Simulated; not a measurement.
# As4Ti4, r2SCAN: a self-consistent calculation at fixed positions

Program: an electronic-structure code (development build), plane waves with its own PAW datasets. The cell is a slab in vacuum. It was generated, and needn't be a real material.

## Input

Lengths are in Å, energies in eV and positions fractional. Keys for the starting density, mixing and convergence are left out.

```yaml
crystal:
  lattice:
    - [3.658359, 0.0, 0.0]
    - [-0.072832, -12.452852, 0.0]
    - [0.0, 0.0, 19.23883645]
  atoms:
    - { symbol: As, position: [0.422751, 0.989182, 0.55818534] }
    - { symbol: As, position: [0.433232, 0.511297, 0.55416754] }
    - { symbol: As, position: [0.434429, 0.734916, 0.44181466] }
    - { symbol: As, position: [0.948264, 0.252533, 0.50772286] }
    - { symbol: Ti, position: [0.441687, 0.133596, 0.44818336] }
    - { symbol: Ti, position: [0.869856, 0.64065, 0.50981439] }
    - { symbol: Ti, position: [0.398968, 0.372909, 0.44968025] }
    - { symbol: Ti, position: [0.892852, 0.87347, 0.50282574] }
kpoints:
  mp_grid: { grid: [5, 2, 1], shift: [0.0, 0.5, 0.0] }
magnetization:
  spin_polarized: false
scf:
  occupations: { method: fermi_dirac }
  lower_state_search: "off"
hamiltonian:
  pseudopotentials: { kind: paw }
  xc: r2scan
efield:
  axis: 3
  dipole_correction: true
  amplitude: -0.26
basis:
  ecutwfc: 500
```

## Result

- Free energy: -29472.9695 eV per cell, -3684.1212 eV per atom (its zero depends on the PAW datasets)
- Energy extrapolated to zero smearing: -29472.8090 eV per cell
- Valence electrons: 108
- k-points at the start of the run: 5
- Spin: not polarised

Electrons near each atom are the smooth valence density's integral over a sphere (radii in Å: As 1.40, Ti 1.40). The spheres may overlap, only waves up to 11 Å⁻¹ are summed, and the values aren't ionic charges.

| Atom | Electrons |
|---|---|
| As 1 | 14.02 |
| As 2 | 14.05 |
| As 3 | 14.15 |
| As 4 | 14.09 |
| Ti 5 | 10.54 |
| Ti 6 | 10.84 |
| Ti 7 | 10.61 |
| Ti 8 | 10.65 |

Long-wave Fourier components of the smooth valence density, as its integral over the cell times exp(-iG·r), in electrons:

| h k l | d, Å | Re | Im |
|---|---|---|---|
| 0 0 1 | 19.239 | -103 | -0.64 |
| 0 1 0 | 12.453 | -1.18 | 2.36 |
| 0 1 1 | 10.454 | 0.58 | -1.49 |
| 0 1 -1 | 10.454 | 1.83 | -2.61 |
| 0 0 2 | 9.619 | 87.3 | 1.02 |
| 0 1 2 | 7.613 | -0.02 | 0.31 |
| 0 1 -2 | 7.613 | -2.47 | 2.14 |
| 0 0 3 | 6.413 | -65.9 | -0.99 |
| 0 2 0 | 6.226 | -3.73 | -1.94 |
| 0 2 1 | 5.924 | 3.73 | 15.4 |
| 0 2 -1 | 5.924 | 4.92 | -12.0 |
| 0 1 3 | 5.701 | -0.56 | 0.81 |
| 0 1 -3 | 5.701 | 3.04 | -1.05 |
| 0 2 2 | 5.227 | -4.98 | -25.9 |

This state isn't known to be the ground state.
